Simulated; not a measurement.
# Ga2B2O6, PBE: a self-consistent calculation at fixed positions

Program: an electronic-structure code (development build), plane waves with its own PAW datasets. The cell is disordered. It was generated, and needn't be a real material.

## Input

Lengths are in Å, energies in eV and positions fractional. Keys for the starting density, mixing and convergence are left out.

```yaml
crystal:
  lattice:
    - [4.389636, 0.499835, 0.413869]
    - [0.317205, 4.07624, -0.279444]
    - [0.290079, -0.723261, 5.170688]
  atoms:
    - { symbol: Ga, position: [5.7e-05, 0.494965, 0.090968] }
    - { symbol: Ga, position: [0.521167, 0.229257, 0.220088] }
    - { symbol: B, position: [0.529504, 0.357946, 0.6784] }
    - { symbol: B, position: [0.340876, 0.797149, 0.507462] }
    - { symbol: O, position: [0.373392, 0.783661, 0.947829] }
    - { symbol: O, position: [0.062999, 0.013801, 0.288738] }
    - { symbol: O, position: [0.949759, 0.118508, 0.650387] }
    - { symbol: O, position: [0.963066, 0.960284, 0.945478] }
    - { symbol: O, position: [0.781482, 0.697084, 0.516131] }
    - { symbol: O, position: [0.094745, 0.509138, 0.662719] }
kpoints:
  mp_grid: { grid: [4, 5, 4], shift: [0.0, 0.5, 0.5] }
magnetization:
  spin_polarized: false
scf:
  occupations: { method: fermi_dirac }
  lower_state_search: "off"
hamiltonian:
  pseudopotentials: { kind: paw }
  xc: pbe
basis:
  ecutwfc: 420
```

## Result

- Free energy: -11257.3106 eV per cell, -1125.7311 eV per atom (its zero depends on the PAW datasets)
- Energy extrapolated to zero smearing: -11257.2412 eV per cell
- Valence electrons: 68
- k-points at the start of the run: 40
- Spin: not polarised

Electrons near each atom are the smooth valence density's integral over a sphere (radii in Å: Ga 1.40, B 1.15, O 0.95). The spheres may overlap, only waves up to 11 Å⁻¹ are summed, and the values aren't ionic charges.

| Atom | Electrons |
|---|---|
| Ga 1 | 12.03 |
| Ga 2 | 12.03 |
| B 3 | 2.33 |
| B 4 | 2.32 |
| O 5 | 5.46 |
| O 6 | 5.49 |
| O 7 | 5.46 |
| O 8 | 5.51 |
| O 9 | 5.45 |
| O 10 | 5.50 |

Long-wave Fourier components of the smooth valence density, as its integral over the cell times exp(-iG·r), in electrons:

| h k l | d, Å | Re | Im |
|---|---|---|---|
| 0 0 1 | 5.044 | 5.92 | -7.18 |
| 1 0 0 | 4.296 | 13.3 | -0.57 |
| 0 1 0 | 3.921 | -1.63 | -2.83 |
| 1 0 1 | 3.595 | 3.06 | 1.62 |
| 0 1 -1 | 3.513 | 7.26 | 0.79 |
| 1 1 0 | 3.267 | -0.95 | 5.46 |
| 1 0 -1 | 3.021 | 1.51 | -10.1 |
| 1 1 -1 | 2.819 | -5.60 | -2.42 |
| 0 1 1 | 2.799 | -10.0 | -0.36 |
| 1 1 1 | 2.671 | 5.70 | 4.32 |
| 1 -1 1 | 2.630 | -23.1 | 2.61 |
| 1 -1 0 | 2.628 | -4.60 | -3.91 |
| 0 0 2 | 2.522 | -0.42 | -12.2 |
| 0 1 -2 | 2.386 | 3.64 | 3.45 |

This state isn't known to be the ground state.
